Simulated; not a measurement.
# ZrGe, a composed functional: a self-consistent calculation at fixed positions

Program: an electronic-structure code (development build), plane waves with its own PAW datasets. The cell is a known structure type with other elements put in, then strained and with its atoms displaced. It was generated, and needn't be a real material.

## Input

Lengths are in Å, energies in eV and positions fractional. Keys for the starting density, mixing and convergence are left out.

```yaml
crystal:
  lattice:
    - [-0.070049, 2.664012, 2.682338]
    - [2.662675, -0.059755, 2.672043]
    - [2.635108, 2.626151, -0.032188]
  atoms:
    - { symbol: Zr, position: [0.922799, 0.992688, 0.963775] }
    - { symbol: Ge, position: [0.414629, 0.546767, 0.573367] }
kpoints:
  mp_grid: { grid: [3, 4, 4], shift: [0, 0, 0] }
magnetization:
  spin_polarized: false
scf:
  occupations: { method: cold, width: 0.0122 }
hamiltonian:
  pseudopotentials: { kind: paw }
  xc: { exchange: pbe, correlation: pbe, exx: { coeff: 0.111 } }
basis:
  ecutwfc: 420
```

## Result

The hybrid ran on the mesh above. Its free energy and density were then corrected to a 6×6×6 mesh, by adding the change that a PBE run showed between the two meshes.

- Free energy: -8480.1632 eV per cell, -4240.0816 eV per atom (its zero depends on the PAW datasets)
- Valence electrons: 26
- k-points at the start of the run: 26
- Spin: not polarised

Electrons near each atom are the smooth valence density's integral over a sphere (radii in Å: Zr 1.40, Ge 1.40). The spheres may overlap, only waves up to 11 Å⁻¹ are summed, and the values aren't ionic charges.

| Atom | Electrons |
|---|---|
| Zr 1 | 10.26 |
| Ge 2 | 13.59 |

Long-wave Fourier components of the smooth valence density, as its integral over the cell times exp(-iG·r), in electrons:

| h k l | d, Å | Re | Im |
|---|---|---|---|
| 1 0 0 | 3.144 | -3.08 | -2.22 |
| 0 1 0 | 3.129 | -3.36 | 3.18 |
| 0 0 1 | 3.086 | -2.93 | 5.81 |
| 1 1 1 | 3.037 | -5.25 | 6.30 |
| 1 1 0 | 2.693 | 13.3 | 4.80 |
| 0 1 1 | 2.682 | 11.4 | -4.87 |
| 1 0 1 | 2.674 | 12.9 | 3.98 |
| 1 -1 0 | 1.929 | 7.31 | 6.41 |
| 1 0 -1 | 1.916 | 6.54 | 6.62 |
| 0 1 -1 | 1.905 | 9.69 | 0.66 |
| 2 1 1 | 1.889 | 7.51 | 4.83 |
| 1 2 1 | 1.885 | 7.97 | -1.41 |
| 1 1 2 | 1.860 | 6.83 | -2.07 |
| 1 -1 -1 | 1.640 | 0.25 | -5.35 |

This state isn't known to be the ground state.
